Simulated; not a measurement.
# Er4As3SbS4, r2SCAN: a self-consistent calculation at fixed positions

Program: an electronic-structure code (development build), plane waves with its own PAW datasets. The cell is a crystal's, with a point defect. It was generated, and needn't be a real material.

## Input

Lengths are in Å, energies in eV and positions fractional. Keys for the starting density, mixing and convergence are left out.

```yaml
crystal:
  lattice:
    - [17.837835, -0.283316, 0.235153]
    - [-0.06381, 3.962493, 0.003786]
    - [0.053676, 0.003837, 3.637482]
  atoms:
    - { symbol: Er, position: [0.348521, 0.220658, 0.203523] }
    - { symbol: Er, position: [0.140398, 0.807998, 0.748929] }
    - { symbol: Er, position: [0.851331, 0.226857, 0.259699] }
    - { symbol: Er, position: [0.646945, 0.710339, 0.760311] }
    - { symbol: As, position: [0.497991, 0.203151, 0.78251] }
    - { symbol: As, position: [0.993398, 0.765137, 0.305061] }
    - { symbol: Sb, position: [0.994617, 0.317946, 0.680492] }
    - { symbol: As, position: [0.509823, 0.743554, 0.20557] }
    - { symbol: S, position: [0.19857, 0.208407, 0.248807] }
    - { symbol: S, position: [0.314365, 0.809485, 0.762162] }
    - { symbol: S, position: [0.680991, 0.256121, 0.241986] }
    - { symbol: S, position: [0.813136, 0.714087, 0.761272] }
kpoints:
  mp_grid: { grid: [1, 5, 5], shift: [0.0, 0.5, 0.5] }
magnetization:
  spin_polarized: false
scf:
  occupations: { method: fermi_dirac }
  lower_state_search: standard
hamiltonian:
  pseudopotentials: { kind: paw }
  xc: r2scan
basis:
  ecutwfc: 500
```

## Result

- Free energy: -73118.6371 eV per cell, -6093.2198 eV per atom (its zero depends on the PAW datasets)
- Energy extrapolated to zero smearing: -73117.9050 eV per cell
- Valence electrons: 172
- k-points at the start of the run: 13
- Spin: not polarised

Electrons near each atom are the smooth valence density's integral over a sphere (radii in Å: Er 1.40, As 1.40, Sb 1.40, S 1.32). The spheres may overlap, only waves up to 11 Å⁻¹ are summed, and the values aren't ionic charges.

| Atom | Electrons |
|---|---|
| Er 1 | 20.07 |
| Er 2 | 19.95 |
| Er 3 | 19.96 |
| Er 4 | 19.96 |
| As 5 | 14.07 |
| As 6 | 14.50 |
| Sb 7 | 13.50 |
| As 8 | 14.09 |
| S 9 | 5.47 |
| S 10 | 5.52 |
| S 11 | 5.45 |
| S 12 | 5.44 |

Long-wave Fourier components of the smooth valence density, as its integral over the cell times exp(-iG·r), in electrons:

| h k l | d, Å | Re | Im |
|---|---|---|---|
| 1 0 0 | 17.826 | 0.29 | 1.94 |
| 2 0 0 | 8.913 | 18.3 | 0.26 |
| 3 0 0 | 5.942 | 1.60 | 5.12 |
| 4 0 0 | 4.456 | -12.3 | -3.91 |
| 0 1 0 | 3.961 | 8.39 | 0.95 |
| 1 -1 0 | 3.893 | 1.41 | -13.5 |
| 1 1 0 | 3.841 | -2.90 | -10.0 |
| 2 -1 0 | 3.663 | -55.1 | -2.21 |
| 0 0 1 | 3.636 | 2.60 | -0.45 |
| 1 0 1 | 3.583 | -16.7 | -4.94 |
| 2 1 0 | 3.577 | 48.6 | 8.41 |
| 5 0 0 | 3.565 | -4.80 | 4.32 |
| 1 0 -1 | 3.544 | -18.1 | -2.35 |
| 2 0 1 | 3.400 | 44.3 | 3.11 |

This state isn't known to be the ground state.
